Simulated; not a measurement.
# Au8In4Yb4, PBE: a self-consistent calculation at fixed positions

Program: an electronic-structure code (development build), plane waves with its own PAW datasets. The cell is strained, with displaced atoms. It was generated, and needn't be a real material.

## Input

Lengths are in Å, energies in eV and positions fractional. Keys for the starting density, mixing and convergence are left out.

```yaml
crystal:
  lattice:
    - [-3.458917, 3.462524, 6.926939]
    - [3.474575, -3.468966, 6.937989]
    - [3.464617, 3.463616, 0.002304]
  atoms:
    - { symbol: Au, position: [0.132135, 0.125396, 0.495595] }
    - { symbol: Au, position: [0.127487, 0.614888, 0.006937] }
    - { symbol: Au, position: [0.636374, 0.113713, 0.044216] }
    - { symbol: Au, position: [0.618773, 0.623041, 0.480731] }
    - { symbol: Au, position: [0.372664, 0.392791, 0.5023] }
    - { symbol: Au, position: [0.376896, 0.869262, 0.02018] }
    - { symbol: Au, position: [0.879161, 0.366788, 0.995153] }
    - { symbol: Au, position: [0.868195, 0.877034, 0.511364] }
    - { symbol: In, position: [0.009154, 0.997469, 0.992459] }
    - { symbol: In, position: [0.011046, 0.489556, 0.49095] }
    - { symbol: In, position: [0.502277, 0.006481, 0.530679] }
    - { symbol: In, position: [0.50033, 0.504307, 0.004066] }
    - { symbol: Yb, position: [0.237084, 0.259746, 0.995327] }
    - { symbol: Yb, position: [0.255352, 0.737997, 0.509922] }
    - { symbol: Yb, position: [0.760133, 0.262186, 0.528356] }
    - { symbol: Yb, position: [0.7535, 0.75934, 0.018584] }
kpoints:
  mp_grid: { grid: [3, 3, 4], shift: [0.5, 0.0, 0.5] }
magnetization:
  spin_polarized: false
scf:
  occupations: { method: fermi_dirac }
  lower_state_search: "off"
hamiltonian:
  pseudopotentials: { kind: paw }
  xc: pbe
basis:
  ecutwfc: 420
```

## Result

- Free energy: -182775.8238 eV per cell, -11423.4890 eV per atom (its zero depends on the PAW datasets)
- Energy extrapolated to zero smearing: -182775.5309 eV per cell
- Valence electrons: 300
- k-points at the start of the run: 18
- Spin: not polarised

Electrons near each atom are the smooth valence density's integral over a sphere (radii in Å: Au 1.40, In 1.40, Yb 1.40). The spheres may overlap, only waves up to 11 Å⁻¹ are summed, and the values aren't ionic charges.

| Atom | Electrons |
|---|---|
| Au 1 | 17.89 |
| Au 2 | 17.91 |
| Au 3 | 17.86 |
| Au 4 | 17.89 |
| Au 5 | 17.91 |
| Au 6 | 17.87 |
| Au 7 | 17.92 |
| Au 8 | 17.87 |
| In 9 | 11.46 |
| In 10 | 11.49 |
| In 11 | 11.44 |
| In 12 | 11.48 |
| Yb 13 | 22.12 |
| Yb 14 | 22.14 |
| Yb 15 | 22.13 |
| Yb 16 | 22.12 |

Long-wave Fourier components of the smooth valence density, as its integral over the cell times exp(-iG·r), in electrons:

| h k l | d, Å | Re | Im |
|---|---|---|---|
| 0 1 0 | 8.013 | -4.50 | 0.30 |
| 1 0 0 | 7.996 | 2.43 | -1.49 |
| 1 1 0 | 6.932 | 1.11 | -1.02 |
| 1 -1 0 | 4.902 | 0.07 | 14.3 |
| 0 0 1 | 4.899 | -0.18 | -2.76 |
| 1 2 0 | 4.184 | -11.7 | 0.78 |
| 0 1 1 | 4.181 | 8.73 | 0.37 |
| 0 1 -1 | 4.178 | -1.07 | 0.40 |
| 1 0 1 | 4.178 | 5.39 | 4.91 |
| 2 1 0 | 4.177 | -4.62 | 0.26 |
| 1 0 -1 | 4.177 | 1.73 | -2.96 |
| 0 2 0 | 4.007 | -32.8 | 4.64 |
| 1 1 1 | 4.003 | -38.6 | 6.30 |
| 1 1 -1 | 3.999 | -39.3 | -3.73 |

This state isn't known to be the ground state.
